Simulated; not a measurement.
# MgB2H2, PBE: a self-consistent calculation at fixed positions

Program: an electronic-structure code (development build), plane waves with its own PAW datasets. The cell is a known structure type with other elements put in, then strained and with its atoms displaced. It was generated, and needn't be a real material.

## Input

Lengths are in Å, energies in eV and positions fractional. Keys for the starting density, mixing and convergence are left out.

```yaml
crystal:
  lattice:
    - [3.159382, 0.011603, -0.004102]
    - [-1.569643, 2.726525, -0.019927]
    - [-0.006228, -0.038527, 4.860691]
  atoms:
    - { symbol: Mg, position: [0.98733, 0.989516, 0.996377] }
    - { symbol: B, position: [0.330328, 0.662479, 0.784274] }
    - { symbol: B, position: [0.668382, 0.330579, 0.21991] }
    - { symbol: H, position: [0.365175, 0.646128, 0.577645] }
    - { symbol: H, position: [0.636539, 0.36192, 0.408124] }
kpoints:
  mp_grid: { grid: [7, 7, 4], shift: [0.0, 0.5, 0.5] }
magnetization:
  spin_polarized: false
scf:
  occupations: { method: fermi_dirac }
  lower_state_search: "off"
hamiltonian:
  pseudopotentials: { kind: paw }
  xc: pbe
basis:
  ecutwfc: 420
```

## Result

- Free energy: -2257.7278 eV per cell, -451.5456 eV per atom (its zero depends on the PAW datasets)
- Energy extrapolated to zero smearing: -2257.6872 eV per cell
- Valence electrons: 18
- k-points at the start of the run: 98
- Spin: not polarised

Electrons near each atom are the smooth valence density's integral over a sphere (radii in Å: Mg 1.40, B 1.15, H 0.66). The spheres may overlap, only waves up to 11 Å⁻¹ are summed, and the values aren't ionic charges.

| Atom | Electrons |
|---|---|
| Mg 1 | 10.04 |
| B 2 | 3.01 |
| B 3 | 3.08 |
| H 4 | 0.93 |
| H 5 | 1.03 |

Long-wave Fourier components of the smooth valence density, as its integral over the cell times exp(-iG·r), in electrons:

| h k l | d, Å | Re | Im |
|---|---|---|---|
| 0 0 1 | 4.860 | 7.95 | 0.11 |
| 1 0 0 | 2.744 | 4.78 | 0.57 |
| 0 1 0 | 2.732 | 4.77 | 0.43 |
| 1 -1 0 | 2.726 | 5.35 | 0.10 |
| 0 0 2 | 2.430 | 5.59 | 0.40 |
| 1 0 -1 | 2.400 | 4.86 | 0.31 |
| 0 1 -1 | 2.398 | 8.80 | 0.25 |
| 1 -1 1 | 2.384 | 4.23 | 0.29 |
| 1 0 1 | 2.379 | 8.76 | 0.67 |
| 1 -1 -1 | 2.372 | 8.32 | -0.06 |
| 0 1 1 | 2.365 | 4.80 | 0.57 |
| 0 1 -2 | 1.830 | 5.01 | 0.25 |
| 1 0 -2 | 1.828 | 5.86 | 0.17 |
| 1 -1 2 | 1.819 | 6.27 | 0.40 |

This state isn't known to be the ground state.
